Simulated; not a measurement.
# PtSe, r2SCAN: a self-consistent calculation at fixed positions

Program: an electronic-structure code (development build), plane waves with its own PAW datasets. The cell is a known structure type with other elements put in, then strained and with its atoms displaced. It was generated, and needn't be a real material.

## Input

Lengths are in Å, energies in eV and positions fractional. Keys for the starting density, mixing and convergence are left out.

```yaml
crystal:
  lattice:
    - [-0.017979, 2.523502, 2.6622]
    - [2.57942, 0.038854, 2.605367]
    - [2.561986, 2.449235, 0.056289]
  atoms:
    - { symbol: Pt, position: [0.54973, 0.480429, 0.552685] }
    - { symbol: Se, position: [0.948264, 0.000149, 0.051165] }
kpoints:
  mp_grid: { grid: [6, 6, 6], shift: [0.0, 0.0, 0.5] }
magnetization:
  spin_polarized: false
scf:
  occupations: { method: fermi_dirac }
  lower_state_search: "off"
hamiltonian:
  pseudopotentials: { kind: paw }
  xc: r2scan
basis:
  ecutwfc: 500
```

## Result

- Free energy: -18014.1792 eV per cell, -9007.0896 eV per atom (its zero depends on the PAW datasets)
- Energy extrapolated to zero smearing: -18014.1567 eV per cell
- Valence electrons: 34
- k-points at the start of the run: 108
- Spin: not polarised

Electrons near each atom are the smooth valence density's integral over a sphere (radii in Å: Pt 1.40, Se 1.40). The spheres may overlap, only waves up to 11 Å⁻¹ are summed, and the values aren't ionic charges.

| Atom | Electrons |
|---|---|
| Pt 1 | 17.34 |
| Se 2 | 15.60 |

Long-wave Fourier components of the smooth valence density, as its integral over the cell times exp(-iG·r), in electrons:

| h k l | d, Å | Re | Im |
|---|---|---|---|
| 1 0 0 | 3.001 | -0.07 | 6.84 |
| 1 1 1 | 2.972 | 1.43 | 5.43 |
| 0 1 0 | 2.912 | 0.11 | -1.33 |
| 0 0 1 | 2.884 | 0.09 | 0.09 |
| 1 1 0 | 2.604 | 18.5 | 1.31 |
| 0 1 1 | 2.579 | 18.3 | -5.00 |
| 1 0 1 | 2.465 | 16.4 | -5.34 |
| 1 2 1 | 1.833 | 12.1 | -2.09 |
| 1 0 -1 | 1.832 | 11.1 | 4.37 |
| 2 1 1 | 1.831 | 10.3 | -1.75 |
| 1 -1 0 | 1.795 | 11.3 | 0.01 |
| 1 1 2 | 1.770 | 9.80 | -5.96 |
| 0 1 -1 | 1.751 | 10.9 | 4.32 |
| 2 1 0 | 1.583 | 1.42 | 5.50 |

This state isn't known to be the ground state.
